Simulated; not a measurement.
# Ti5As4, r2SCAN: a self-consistent calculation at fixed positions

Program: an electronic-structure code (development build), plane waves with its own PAW datasets. The cell is a known structure type with other elements put in, then strained and with its atoms displaced. It was generated, and needn't be a real material.

## Input

Lengths are in Å, energies in eV and positions fractional. Keys for the starting density, mixing and convergence are left out.

```yaml
crystal:
  lattice:
    - [0.005384, -0.007395, 3.346879]
    - [4.731844, -4.750394, 1.691693]
    - [4.745336, 4.769271, -1.676311]
  atoms:
    - { symbol: Ti, position: [0.006082, 0.988282, 0.001002] }
    - { symbol: As, position: [0.309126, 0.767309, 0.333987] }
    - { symbol: As, position: [0.025072, 0.669767, 0.766934] }
    - { symbol: As, position: [0.712761, 0.244491, 0.661485] }
    - { symbol: As, position: [0.973211, 0.337051, 0.230539] }
    - { symbol: Ti, position: [0.387696, 0.947097, 0.673483] }
    - { symbol: Ti, position: [0.300441, 0.336445, 0.942234] }
    - { symbol: Ti, position: [0.65171, 0.066397, 0.349939] }
    - { symbol: Ti, position: [0.734746, 0.67323, 0.08198] }
kpoints:
  mp_grid: { grid: [6, 3, 3], shift: [0.0, 0.0, 0.0] }
magnetization:
  spin_polarized: false
scf:
  occupations: { method: fermi_dirac }
  lower_state_search: "off"
hamiltonian:
  pseudopotentials: { kind: paw }
  xc: r2scan
basis:
  ecutwfc: 500
```

## Result

- Free energy: -31986.8215 eV per cell, -3554.0913 eV per atom (its zero depends on the PAW datasets)
- Energy extrapolated to zero smearing: -31986.6763 eV per cell
- Valence electrons: 120
- k-points at the start of the run: 28
- Spin: not polarised

Electrons near each atom are the smooth valence density's integral over a sphere (radii in Å: Ti 1.40, As 1.40). The spheres may overlap, only waves up to 11 Å⁻¹ are summed, and the values aren't ionic charges.

| Atom | Electrons |
|---|---|
| Ti 1 | 11.07 |
| As 2 | 14.45 |
| As 3 | 14.35 |
| As 4 | 14.39 |
| As 5 | 14.41 |
| Ti 6 | 11.17 |
| Ti 7 | 11.12 |
| Ti 8 | 11.15 |
| Ti 9 | 11.23 |

Long-wave Fourier components of the smooth valence density, as its integral over the cell times exp(-iG·r), in electrons:

| h k l | d, Å | Re | Im |
|---|---|---|---|
| 0 0 1 | 6.727 | 7.74 | -0.89 |
| 0 1 0 | 6.700 | 8.26 | 0.50 |
| 0 1 -1 | 4.756 | -11.6 | 0.51 |
| 0 1 1 | 4.739 | -9.47 | 2.44 |
| 0 0 2 | 3.364 | -20.2 | -1.26 |
| 0 2 0 | 3.350 | -20.8 | 2.72 |
| 1 1 -1 | 3.162 | 7.34 | 1.56 |
| 1 1 0 | 3.159 | 2.66 | 0.87 |
| 1 0 0 | 3.153 | 8.63 | 1.88 |
| 1 0 -1 | 3.153 | 13.5 | -1.39 |
| 0 1 -2 | 3.010 | 13.2 | -3.91 |
| 0 2 -1 | 3.003 | -2.33 | 1.31 |
| 0 1 2 | 3.002 | -1.44 | -0.15 |
| 0 2 1 | 2.994 | 10.3 | 3.62 |

This state isn't known to be the ground state.
